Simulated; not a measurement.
# O8Cr2Ge2, r2SCAN: a self-consistent calculation at fixed positions

Program: an electronic-structure code (development build), plane waves with its own PAW datasets. The cell is a known structure type with other elements put in, at an estimated volume. It was generated, and needn't be a real material.

## Input

Lengths are in Å, energies in eV and positions fractional. Keys for the starting density, mixing and convergence are left out.

```yaml
crystal:
  lattice:
    - [2.74994568, 4.07459502, 0.0]
    - [2.74994568, -4.07459502, 0.0]
    - [0.0, 0.0, -6.28886098]
  atoms:
    - { symbol: O, position: [0.2503, 0.7497, 0.9566] }
    - { symbol: O, position: [0.7497, 0.2503, 0.4566] }
    - { symbol: O, position: [0.7497, 0.2503, 0.0434] }
    - { symbol: O, position: [0.2503, 0.7497, 0.5434] }
    - { symbol: Cr, position: [0.36258, 0.63742, 0.75] }
    - { symbol: Cr, position: [0.63742, 0.36258, 0.25] }
    - { symbol: O, position: [0.738, 0.7806, 0.75] }
    - { symbol: O, position: [0.262, 0.2194, 0.25] }
    - { symbol: O, position: [0.7806, 0.738, 0.25] }
    - { symbol: O, position: [0.2194, 0.262, 0.75] }
    - { symbol: Ge, position: [0.0, 0.0, 0.0] }
    - { symbol: Ge, position: [0.0, 0.0, 0.5] }
kpoints:
  mp_grid: { grid: [4, 4, 3], shift: [0.5, 0.5, 0.0] }
magnetization:
  spin_polarized: false
scf:
  occupations: { method: fermi_dirac }
  lower_state_search: "off"
hamiltonian:
  pseudopotentials: { kind: paw }
  xc: r2scan
basis:
  ecutwfc: 500
```

## Result

- Free energy: -19916.7503 eV per cell, -1659.7292 eV per atom (its zero depends on the PAW datasets)
- Energy extrapolated to zero smearing: -19916.6762 eV per cell
- Valence electrons: 104
- k-points at the start of the run: 12
- Spin: not polarised

Electrons near each atom are the smooth valence density's integral over a sphere (radii in Å: O 0.95, Cr 1.40, Ge 1.40). The spheres may overlap, only waves up to 11 Å⁻¹ are summed, and the values aren't ionic charges.

| Atom | Electrons |
|---|---|
| O 1 | 5.81 |
| O 2 | 5.81 |
| O 3 | 5.81 |
| O 4 | 5.81 |
| Cr 5 | 16.88 |
| Cr 6 | 16.88 |
| O 7 | 5.79 |
| O 8 | 5.79 |
| O 9 | 5.79 |
| O 10 | 5.79 |
| Ge 11 | 13.19 |
| Ge 12 | 13.19 |

Long-wave Fourier components of the smooth valence density, as its integral over the cell times exp(-iG·r), in electrons:

| h k l | d, Å | Re | Im |
|---|---|---|---|
| 0 1 0 | 4.559 | 9.30 | 0.00 |
| 1 0 0 | 4.559 | 9.30 | 0.00 |
| 1 -1 0 | 4.075 | 17.6 | 0.00 |
| 0 1 1 | 3.691 | -20.8 | 0.00 |
| 0 1 -1 | 3.691 | 20.8 | 0.00 |
| 1 0 1 | 3.691 | 20.8 | 0.00 |
| 1 0 -1 | 3.691 | -20.8 | 0.00 |
| 1 -1 1 | 3.420 | -24.6 | 0.00 |
| 1 -1 -1 | 3.420 | 24.6 | 0.00 |
| 0 0 2 | 3.144 | -2.21 | 0.00 |
| 1 1 0 | 2.750 | 35.5 | 0.00 |
| 0 1 2 | 2.588 | 27.4 | 0.00 |
| 0 1 -2 | 2.588 | 27.4 | 0.00 |
| 1 0 2 | 2.588 | 27.4 | 0.00 |

This state isn't known to be the ground state.
